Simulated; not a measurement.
# Au6Eu3Si6, PBE: a self-consistent calculation at fixed positions

Program: an electronic-structure code (development build), plane waves with its own PAW datasets. The cell is a slab in vacuum. It was generated, and needn't be a real material.

## Input

Lengths are in Å, energies in eV and positions fractional. Keys for the starting density, mixing and convergence are left out.

```yaml
crystal:
  lattice:
    - [5.822681, 0.0, 0.0]
    - [1.571795, -4.065568, 0.0]
    - [0.0, 0.0, 19.588454]
  atoms:
    - { symbol: Au, position: [0.74103, 0.09185, 0.131837] }
    - { symbol: Au, position: [0.000288, 0.904096, 0.327264] }
    - { symbol: Au, position: [0.383985, 0.754723, 0.540444] }
    - { symbol: Au, position: [0.537552, 0.734401, 0.034116] }
    - { symbol: Au, position: [0.860955, 0.577365, 0.220679] }
    - { symbol: Au, position: [0.143062, 0.459449, 0.4295] }
    - { symbol: Eu, position: [0.316926, 0.792747, 0.174028] }
    - { symbol: Eu, position: [0.566814, 0.654646, 0.397723] }
    - { symbol: Eu, position: [0.902002, 0.526969, 0.600433] }
    - { symbol: Si, position: [0.295097, 0.335628, 0.065291] }
    - { symbol: Si, position: [0.664576, 0.180951, 0.237635] }
    - { symbol: Si, position: [0.947061, 0.987187, 0.448989] }
    - { symbol: Si, position: [0.907125, 0.597165, 0.104766] }
    - { symbol: Si, position: [0.291742, 0.392922, 0.303026] }
    - { symbol: Si, position: [0.570351, 0.256906, 0.504835] }
kpoints:
  mp_grid: { grid: [4, 5, 1], shift: [0.5, 0.5, 0.0] }
magnetization:
  spin_polarized: false
scf:
  occupations: { method: fermi_dirac }
  lower_state_search: "off"
hamiltonian:
  pseudopotentials: { kind: paw }
  xc: pbe
basis:
  ecutwfc: 420
```

## Result

- Free energy: -108990.1008 eV per cell, -7266.0067 eV per atom (its zero depends on the PAW datasets)
- Energy extrapolated to zero smearing: -108988.7704 eV per cell
- Valence electrons: 189
- k-points at the start of the run: 10
- Spin: not polarised

Electrons near each atom are the smooth valence density's integral over a sphere (radii in Å: Au 1.40, Eu 1.40, Si 1.40). The spheres may overlap, only waves up to 11 Å⁻¹ are summed, and the values aren't ionic charges.

| Atom | Electrons |
|---|---|
| Au 1 | 18.44 |
| Au 2 | 18.11 |
| Au 3 | 18.02 |
| Au 4 | 17.87 |
| Au 5 | 18.21 |
| Au 6 | 18.14 |
| Eu 7 | 14.82 |
| Eu 8 | 14.83 |
| Eu 9 | 14.66 |
| Si 10 | 3.34 |
| Si 11 | 4.13 |
| Si 12 | 3.81 |
| Si 13 | 4.36 |
| Si 14 | 3.51 |
| Si 15 | 3.78 |

Long-wave Fourier components of the smooth valence density, as its integral over the cell times exp(-iG·r), in electrons:

| h k l | d, Å | Re | Im |
|---|---|---|---|
| 0 0 1 | 19.588 | -30.5 | -83.8 |
| 0 0 2 | 9.794 | 18.8 | -27.1 |
| 0 0 3 | 6.529 | -16.3 | -9.86 |
| 1 0 0 | 5.431 | 0.23 | 10.2 |
| 1 0 1 | 5.234 | -9.38 | 11.0 |
| 1 0 -1 | 5.234 | -28.6 | 28.3 |
| 0 0 4 | 4.897 | -16.6 | -2.71 |
| 1 0 2 | 4.750 | -12.5 | -2.57 |
| 1 0 -2 | 4.750 | -49.7 | -26.8 |
| 1 0 3 | 4.175 | 3.95 | 22.7 |
| 1 0 -3 | 4.175 | 12.8 | -11.9 |
| 0 1 0 | 4.066 | -20.6 | 50.2 |
| 1 1 0 | 4.024 | 2.14 | -18.4 |
| 0 1 1 | 3.981 | 41.8 | -11.9 |

This state isn't known to be the ground state.
